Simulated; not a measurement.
# Bi2Ag2K4, a composed functional: a self-consistent calculation at fixed positions

Program: an electronic-structure code (development build), plane waves with its own PAW datasets. The cell is strained, with displaced atoms. It was generated, and needn't be a real material.

## Input

Lengths are in Å, energies in eV and positions fractional. Keys for the starting density, mixing and convergence are left out.

```yaml
crystal:
  lattice:
    - [5.16335, 4.36644, 0.165435]
    - [5.028067, -4.195964, 0.099942]
    - [-0.159076, -0.049471, -6.476612]
  atoms:
    - { symbol: Bi, position: [0.236794, 0.769147, 0.735064] }
    - { symbol: Bi, position: [0.792781, 0.230995, 0.263228] }
    - { symbol: Ag, position: [0.479448, 0.503371, 0.014683] }
    - { symbol: Ag, position: [0.510625, 0.477978, 0.475905] }
    - { symbol: K, position: [0.700917, 0.977406, 0.752678] }
    - { symbol: K, position: [0.343477, 0.037121, 0.267962] }
    - { symbol: K, position: [0.976111, 0.710105, 0.264505] }
    - { symbol: K, position: [0.05444, 0.338619, 0.725485] }
kpoints:
  mp_grid: { grid: [2, 2, 2], shift: [0, 0, 0] }
magnetization:
  spin_polarized: false
scf:
  occupations: { method: fermi_dirac, width: 0.0651 }
hamiltonian:
  pseudopotentials: { kind: paw }
  xc:
    exchange: pbe
    correlation: pbe
    exx: { coeff: 0.208, omega: 0.269 }
basis:
  ecutwfc: 420
```

## Result

The hybrid ran on the mesh above. Its free energy and density were then corrected to a 3×3×3 mesh, by adding the change that a PBE run showed between the two meshes.

- Free energy: -46142.5049 eV per cell, -5767.8131 eV per atom (its zero depends on the PAW datasets)
- Valence electrons: 104
- k-points at the start of the run: 8
- Spin: not polarised

Electrons near each atom are the smooth valence density's integral over a sphere (radii in Å: Bi 1.40, Ag 1.40, K 1.40). The spheres may overlap, only waves up to 11 Å⁻¹ are summed, and the values aren't ionic charges.

| Atom | Electrons |
|---|---|
| Bi 1 | 12.94 |
| Bi 2 | 12.97 |
| Ag 3 | 17.99 |
| Ag 4 | 18.03 |
| K 5 | 7.83 |
| K 6 | 7.84 |
| K 7 | 7.85 |
| K 8 | 7.85 |

Long-wave Fourier components of the smooth valence density, as the integral over the cell of the density times exp(-iG·r), in electrons:

| h k l | d, Å | Re | Im |
|---|---|---|---|
| 1 0 0 | 6.656 | -21.7 | -2.01 |
| 0 0 1 | 6.470 | -4.78 | -4.21 |
| 0 1 0 | 6.450 | -22.3 | -1.79 |
| 1 1 0 | 5.089 | 39.8 | 4.36 |
| 1 0 -1 | 4.744 | -15.2 | -5.03 |
| 0 1 -1 | 4.617 | 12.7 | 0.68 |
| 1 0 1 | 4.541 | 11.7 | 1.12 |
| 0 1 1 | 4.520 | -13.4 | 4.97 |
| 1 -1 0 | 4.279 | 4.18 | 1.31 |
| 1 1 -1 | 4.101 | 0.79 | 5.51 |
| 1 1 1 | 3.906 | -1.38 | -2.72 |
| 1 -1 -1 | 3.592 | 19.5 | 8.71 |
| 1 -1 1 | 3.546 | -14.8 | 1.73 |
| 2 0 0 | 3.328 | 13.3 | 4.76 |

This state isn't known to be the ground state.
